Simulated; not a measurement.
# Ca2H2I2, a composed functional: a self-consistent calculation at fixed positions

Program: an electronic-structure code (development build), plane waves with its own PAW datasets. The cell matches entry 9009167 of the Crystallography Open Database, at 1.035 times its volume per atom.

## Input

Lengths are in Å, energies in eV and positions fractional. Keys for the starting density, mixing and convergence are left out.

```yaml
crystal:
  lattice:
    - [4.117747, 0.0, 0.0]
    - [0.0, 4.117747, 0.0]
    - [0.0, 0.0, 9.043669]
  atoms:
    - { symbol: Ca, position: [0.0, 0.5, 0.16] }
    - { symbol: Ca, position: [0.5, 0.0, 0.84] }
    - { symbol: H, position: [0.0, 0.0, 0.0] }
    - { symbol: H, position: [0.5, 0.5, 0.0] }
    - { symbol: I, position: [0.0, 0.5, 0.675] }
    - { symbol: I, position: [0.5, 0.0, 0.325] }
kpoints:
  mp_grid: { grid: [5, 5, 2], shift: [0.0, 0.0, 0.5] }
magnetization:
  spin_polarized: false
scf:
  occupations: { method: fermi_dirac, width: 0.0184 }
  lower_state_search: "off"
hamiltonian:
  pseudopotentials: { kind: paw }
  xc: { exchange: { slater: 0.14, b88: 0.86 }, correlation: lda }
basis:
  ecutwfc: 420
```

## Result

- Free energy: -18830.0045 eV per cell, -3138.3341 eV per atom (its zero depends on the PAW datasets)
- Energy extrapolated to zero smearing: -18830.0045 eV per cell
- Valence electrons: 56
- k-points at the start of the run: 6
- Spin: not polarised

Electrons near each atom are the smooth valence density's integral over a sphere (radii in Å: Ca 1.40, H 0.66, I 1.40). The spheres may overlap, only waves up to 11 Å⁻¹ are summed, and the values aren't ionic charges.

| Atom | Electrons |
|---|---|
| Ca 1 | 8.33 |
| Ca 2 | 8.33 |
| H 3 | 0.65 |
| H 4 | 0.65 |
| I 5 | 15.19 |
| I 6 | 15.19 |

Long-wave Fourier components of the smooth valence density, as its integral over the cell times exp(-iG·r), in electrons:

| h k l | d, Å | Re | Im |
|---|---|---|---|
| 0 0 1 | 9.044 | -2.69 | 0.00 |
| 0 0 2 | 4.522 | -19.8 | 0.00 |
| 0 1 1 | 3.748 | 0.00 | -10.4 |
| 0 1 -1 | 3.748 | 0.00 | 10.4 |
| 1 0 1 | 3.748 | 0.00 | 10.4 |
| 1 0 -1 | 3.748 | 0.00 | -10.4 |
| 0 1 2 | 3.045 | 0.00 | 26.9 |
| 0 1 -2 | 3.045 | 0.00 | -26.9 |
| 1 0 2 | 3.045 | 0.00 | -26.9 |
| 1 0 -2 | 3.045 | 0.00 | 26.9 |
| 0 0 3 | 3.015 | 10.5 | 0.00 |
| 1 1 0 | 2.912 | -29.0 | 0.00 |
| 1 -1 0 | 2.912 | -29.0 | 0.00 |
| 1 1 1 | 2.772 | 4.47 | 0.00 |

This state isn't known to be the ground state.
